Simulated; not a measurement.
# Nb2O4Mn2, a composed functional: a self-consistent calculation at fixed positions

Program: an electronic-structure code (development build), plane waves with its own PAW datasets. The cell is a known structure type with other elements put in, at an estimated volume. It was generated, and needn't be a real material.

## Input

Lengths are in Å, energies in eV and positions fractional. Keys for the starting density, mixing and convergence are left out.

```yaml
crystal:
  lattice:
    - [2.787915, 0.0, 0.0]
    - [-1.393957, 2.41441, 0.0]
    - [0.0, 0.0, 10.988441]
  atoms:
    - { symbol: Nb, position: [0.6667, 0.3333, 0.25] }
    - { symbol: Nb, position: [0.3334, 0.6667, 0.75] }
    - { symbol: O, position: [0.3333, 0.6667, 0.1418] }
    - { symbol: O, position: [0.6666, 0.3333, 0.6418] }
    - { symbol: O, position: [0.3333, 0.6667, 0.3582] }
    - { symbol: O, position: [0.6667, 0.3334, 0.8582] }
    - { symbol: Mn, position: [0.0, 0.0, 0.0] }
    - { symbol: Mn, position: [0.0, 0.0, 0.5] }
kpoints:
  mp_grid: { grid: [5, 5, 1], shift: [0, 0, 0] }
magnetization:
  spin_polarized: false
scf:
  occupations: { method: fermi_dirac }
hamiltonian:
  pseudopotentials: { kind: paw }
  xc:
    exchange: pbe
    correlation: pbe
    exx: [{ coeff: 0.261, omega: 0.901 }, { coeff: 0.079 }]
basis:
  ecutwfc: 420
```

## Result

The hybrid ran on the mesh above. Its free energy and density were then corrected to a 7×7×2 mesh, by adding the change that a PBE run showed between the two meshes.

- Free energy: -19168.4711 eV per cell, -2396.0589 eV per atom (its zero depends on the PAW datasets)
- Valence electrons: 80
- k-points at the start of the run: 13
- Spin: not polarised

Electrons near each atom are the smooth valence density's integral over a sphere (radii in Å: Nb 1.40, O 0.95, Mn 1.40). The spheres may overlap, only waves up to 11 Å⁻¹ are summed, and the values aren't ionic charges.

| Atom | Electrons |
|---|---|
| Nb 1 | 12.68 |
| Nb 2 | 12.68 |
| O 3 | 5.95 |
| O 4 | 5.95 |
| O 5 | 5.95 |
| O 6 | 5.95 |
| Mn 7 | 14.58 |
| Mn 8 | 14.58 |

Long-wave Fourier components of the smooth valence density, as its integral over the cell times exp(-iG·r), in electrons:

| h k l | d, Å | Re | Im |
|---|---|---|---|
| 0 0 2 | 5.494 | 1.12 | 0.00 |
| 0 0 4 | 2.747 | 17.4 | 0.00 |
| 0 1 0 | 2.414 | 5.47 | 0.00 |
| 1 0 0 | 2.414 | 5.47 | 0.00 |
| 1 -1 0 | 2.414 | 5.46 | 0.00 |
| 0 1 1 | 2.358 | 1.29 | 0.00 |
| 0 1 -1 | 2.358 | -1.29 | 0.00 |
| 1 0 1 | 2.358 | -1.29 | 0.00 |
| 1 0 -1 | 2.358 | 1.29 | 0.01 |
| 1 -1 1 | 2.358 | 1.29 | 0.01 |
| 1 -1 -1 | 2.358 | -1.29 | -0.01 |
| 0 1 2 | 2.210 | 22.5 | 0.00 |
| 0 1 -2 | 2.210 | 22.5 | 0.00 |
| 1 0 2 | 2.210 | 22.5 | 0.00 |

This state isn't known to be the ground state.
